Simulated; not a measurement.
# RbCoN3O6, a composed functional: a self-consistent calculation at fixed positions

Program: an electronic-structure code (development build), plane waves with its own PAW datasets. The cell is a known structure type with other elements put in, at an estimated volume. It was generated, and needn't be a real material.

## Input

Lengths are in Å, energies in eV and positions fractional. Keys for the starting density, mixing and convergence are left out.

```yaml
crystal:
  lattice:
    - [5.15899395, 0.0, 0.0]
    - [0.0, 5.15899395, 0.0]
    - [0.0, 0.0, 5.15899395]
  atoms:
    - { symbol: Rb, position: [0.0, 0.0, 0.0] }
    - { symbol: Co, position: [0.5, 0.5, 0.5] }
    - { symbol: "N", position: [0.0, 0.5, 0.5] }
    - { symbol: "N", position: [0.5, 0.0, 0.5] }
    - { symbol: "N", position: [0.5, 0.5, 0.0] }
    - { symbol: O, position: [0.0, 0.24, 0.5] }
    - { symbol: O, position: [0.0, 0.76, 0.5] }
    - { symbol: O, position: [0.5, 0.0, 0.24] }
    - { symbol: O, position: [0.5, 0.0, 0.76] }
    - { symbol: O, position: [0.24, 0.5, 0.0] }
    - { symbol: O, position: [0.76, 0.5, 0.0] }
kpoints:
  mp_grid: { grid: [4, 4, 4], shift: [0.0, 0.0, 0.0] }
magnetization:
  spin_polarized: false
scf:
  occupations: { method: fermi_dirac, width: 0.1464 }
  lower_state_search: "off"
hamiltonian:
  pseudopotentials: { kind: paw }
  xc: { exchange: slater, correlation: pbe }
basis:
  ecutwfc: 420
```

## Result

- Free energy: -12524.9092 eV per cell, -1138.6281 eV per atom (its zero depends on the PAW datasets)
- Energy extrapolated to zero smearing: -12524.3999 eV per cell
- Valence electrons: 77
- k-points at the start of the run: 11
- Spin: not polarised

Electrons near each atom are the smooth valence density's integral over a sphere (radii in Å: Rb 1.40, Co 1.39, N 1.02, O 0.95). The spheres may overlap, only waves up to 11 Å⁻¹ are summed, and the values aren't ionic charges.

| Atom | Electrons |
|---|---|
| Rb 1 | 7.46 |
| Co 2 | 15.89 |
| N 3 | 5.33 |
| N 4 | 5.33 |
| N 5 | 5.33 |
| O 6 | 5.62 |
| O 7 | 5.62 |
| O 8 | 5.62 |
| O 9 | 5.62 |
| O 10 | 5.62 |
| O 11 | 5.62 |

Long-wave Fourier components of the smooth valence density, as its integral over the cell times exp(-iG·r), in electrons:

| h k l | d, Å | Re | Im |
|---|---|---|---|
| 0 0 1 | 5.159 | -11.9 | 0.00 |
| 0 1 0 | 5.159 | -11.9 | 0.00 |
| 1 0 0 | 5.159 | -11.9 | 0.00 |
| 0 1 1 | 3.648 | 5.77 | 0.00 |
| 0 1 -1 | 3.648 | 5.77 | 0.00 |
| 1 0 1 | 3.648 | 5.77 | 0.00 |
| 1 0 -1 | 3.648 | 5.77 | 0.00 |
| 1 1 0 | 3.648 | 5.77 | 0.00 |
| 1 -1 0 | 3.648 | 5.77 | 0.00 |
| 1 1 1 | 2.978 | -0.96 | 0.00 |
| 1 1 -1 | 2.978 | -0.96 | 0.00 |
| 1 -1 1 | 2.978 | -0.96 | 0.00 |
| 1 -1 -1 | 2.978 | -0.96 | 0.00 |
| 0 0 2 | 2.579 | 30.2 | 0.00 |

This state isn't known to be the ground state.
